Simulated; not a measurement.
# K4Ag2As2, revPBE with spin-orbit coupling: a self-consistent calculation at fixed positions

Program: an electronic-structure code (development build), plane waves with its own PAW datasets. The cell is strained, with displaced atoms. It was generated, and needn't be a real material.

## Input

Lengths are in Å, energies in eV and positions fractional. Keys for the starting density, mixing and convergence are left out.

```yaml
crystal:
  lattice:
    - [5.162019, 4.019777, -0.015002]
    - [5.164721, -4.023195, 6.8e-05]
    - [0.008972, 0.011455, -6.017776]
  atoms:
    - { symbol: K, position: [0.665624, 0.9957, 0.760215] }
    - { symbol: K, position: [0.298507, 0.030106, 0.289228] }
    - { symbol: K, position: [0.957214, 0.701584, 0.272437] }
    - { symbol: K, position: [0.031768, 0.31914, 0.778968] }
    - { symbol: Ag, position: [0.498903, 0.464464, 0.978532] }
    - { symbol: Ag, position: [0.496106, 0.506431, 0.491133] }
    - { symbol: As, position: [0.233925, 0.736837, 0.75449] }
    - { symbol: As, position: [0.793102, 0.211343, 0.247582] }
kpoints:
  mp_grid: { grid: [3, 3, 3], shift: [0.0, 0.5, 0.0] }
magnetization:
  noncollinear: true
  spin_orbit: true
scf:
  occupations: { method: fermi_dirac }
hamiltonian:
  pseudopotentials: { kind: paw_fr }
  xc: revpbe
basis:
  ecutwfc: 420
```

## Result

- Free energy: -31084.4468 eV per cell, -3885.5559 eV per atom (its zero depends on the PAW datasets)
- Energy extrapolated to zero smearing: -31084.4465 eV per cell
- Valence electrons: 104
- k-points at the start of the run: 14
- Spin: spinor wavefunctions, with every site's spin moment under 0.01 μB

Electrons near each atom are the smooth valence density's integral over a sphere (radii in Å: K 1.40, Ag 1.40, As 1.40). The spheres may overlap, only waves up to 11 Å⁻¹ are summed, and the values aren't ionic charges.

| Atom | Electrons |
|---|---|
| K 1 | 7.84 |
| K 2 | 7.85 |
| K 3 | 7.85 |
| K 4 | 7.85 |
| Ag 5 | 18.04 |
| Ag 6 | 18.03 |
| As 7 | 14.03 |
| As 8 | 13.95 |

Long-wave Fourier components of the smooth valence density, as the integral over the cell of the density times exp(-iG·r), in electrons:

| h k l | d, Å | Re | Im |
|---|---|---|---|
| 0 1 0 | 6.348 | -22.3 | -3.66 |
| 1 0 0 | 6.343 | -20.7 | -1.11 |
| 0 0 1 | 6.018 | -0.57 | 1.46 |
| 1 1 0 | 5.163 | 43.3 | 5.54 |
| 1 0 1 | 4.376 | 16.3 | -3.13 |
| 0 1 -1 | 4.370 | 12.4 | 0.12 |
| 0 1 1 | 4.364 | -14.1 | -11.2 |
| 1 0 -1 | 4.355 | -14.8 | 6.12 |
| 1 -1 0 | 4.021 | 1.64 | 2.56 |
| 1 1 1 | 3.924 | -3.08 | 3.89 |
| 1 1 -1 | 3.913 | 3.71 | 3.42 |
| 1 -1 1 | 3.349 | -15.9 | -3.78 |
| 1 -1 -1 | 3.338 | 13.8 | 3.18 |
| 0 2 0 | 3.174 | 7.92 | -2.61 |

This state isn't known to be the ground state.
